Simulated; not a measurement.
# Se6Al4, PBE: a self-consistent calculation at fixed positions

Program: an electronic-structure code (development build), plane waves with its own PAW datasets. The cell is disordered. It was generated, and needn't be a real material.

## Input

Lengths are in Å, energies in eV and positions fractional. Keys for the starting density, mixing and convergence are left out.

```yaml
crystal:
  lattice:
    - [6.772505, -1.492948, -1.014711]
    - [1.037034, 5.601058, 0.393652]
    - [-0.557641, 1.468109, 6.697323]
  atoms:
    - { symbol: Se, position: [0.9277, 0.153988, 0.376318] }
    - { symbol: Se, position: [0.837375, 0.003656, 0.788066] }
    - { symbol: Se, position: [0.728867, 0.489974, 0.811449] }
    - { symbol: Se, position: [0.131245, 0.277899, 0.037707] }
    - { symbol: Se, position: [0.483672, 0.387065, 0.350751] }
    - { symbol: Se, position: [0.355815, 0.219043, 0.741373] }
    - { symbol: Al, position: [0.565487, 0.871465, 0.419489] }
    - { symbol: Al, position: [0.238183, 0.786633, 0.02838] }
    - { symbol: Al, position: [0.217242, 0.739243, 0.598993] }
    - { symbol: Al, position: [0.802617, 0.675619, 0.191767] }
kpoints:
  mp_grid: { grid: [3, 3, 3], shift: [0.5, 0.5, 0.0] }
magnetization:
  spin_polarized: false
scf:
  occupations: { method: fermi_dirac }
  lower_state_search: "off"
hamiltonian:
  pseudopotentials: { kind: paw }
  xc: pbe
basis:
  ecutwfc: 420
```

## Result

- Free energy: -34961.6913 eV per cell, -3496.1691 eV per atom (its zero depends on the PAW datasets)
- Energy extrapolated to zero smearing: -34961.5756 eV per cell
- Valence electrons: 108
- k-points at the start of the run: 14
- Spin: not polarised

Electrons near each atom are the smooth valence density's integral over a sphere (radii in Å: Se 1.40, Al 1.40). The spheres may overlap, only waves up to 11 Å⁻¹ are summed, and the values aren't ionic charges.

| Atom | Electrons |
|---|---|
| Se 1 | 14.72 |
| Se 2 | 14.73 |
| Se 3 | 14.69 |
| Se 4 | 14.68 |
| Se 5 | 14.77 |
| Se 6 | 14.70 |
| Al 7 | 1.66 |
| Al 8 | 1.62 |
| Al 9 | 1.60 |
| Al 10 | 1.60 |

Long-wave Fourier components of the smooth valence density, as its integral over the cell times exp(-iG·r), in electrons:

| h k l | d, Å | Re | Im |
|---|---|---|---|
| 1 0 0 | 6.756 | 4.49 | 8.32 |
| 0 0 1 | 6.406 | 2.55 | 14.7 |
| 0 1 0 | 5.509 | -1.67 | -43.3 |
| 1 0 -1 | 5.413 | 21.5 | -2.52 |
| 0 1 1 | 4.845 | -6.99 | 7.02 |
| 1 1 0 | 4.329 | 7.43 | -0.43 |
| 1 -1 -1 | 4.309 | -14.3 | -0.78 |
| 1 -1 0 | 4.212 | 34.2 | 3.90 |
| 1 0 1 | 4.137 | 0.15 | -7.13 |
| 0 1 -1 | 3.726 | -1.07 | -5.69 |
| 1 1 1 | 3.648 | -22.1 | -22.2 |
| 1 1 -1 | 3.529 | -15.2 | 3.06 |
| 2 0 0 | 3.378 | -3.02 | 18.1 |
| 2 0 -1 | 3.377 | -6.21 | 14.4 |

This state isn't known to be the ground state.
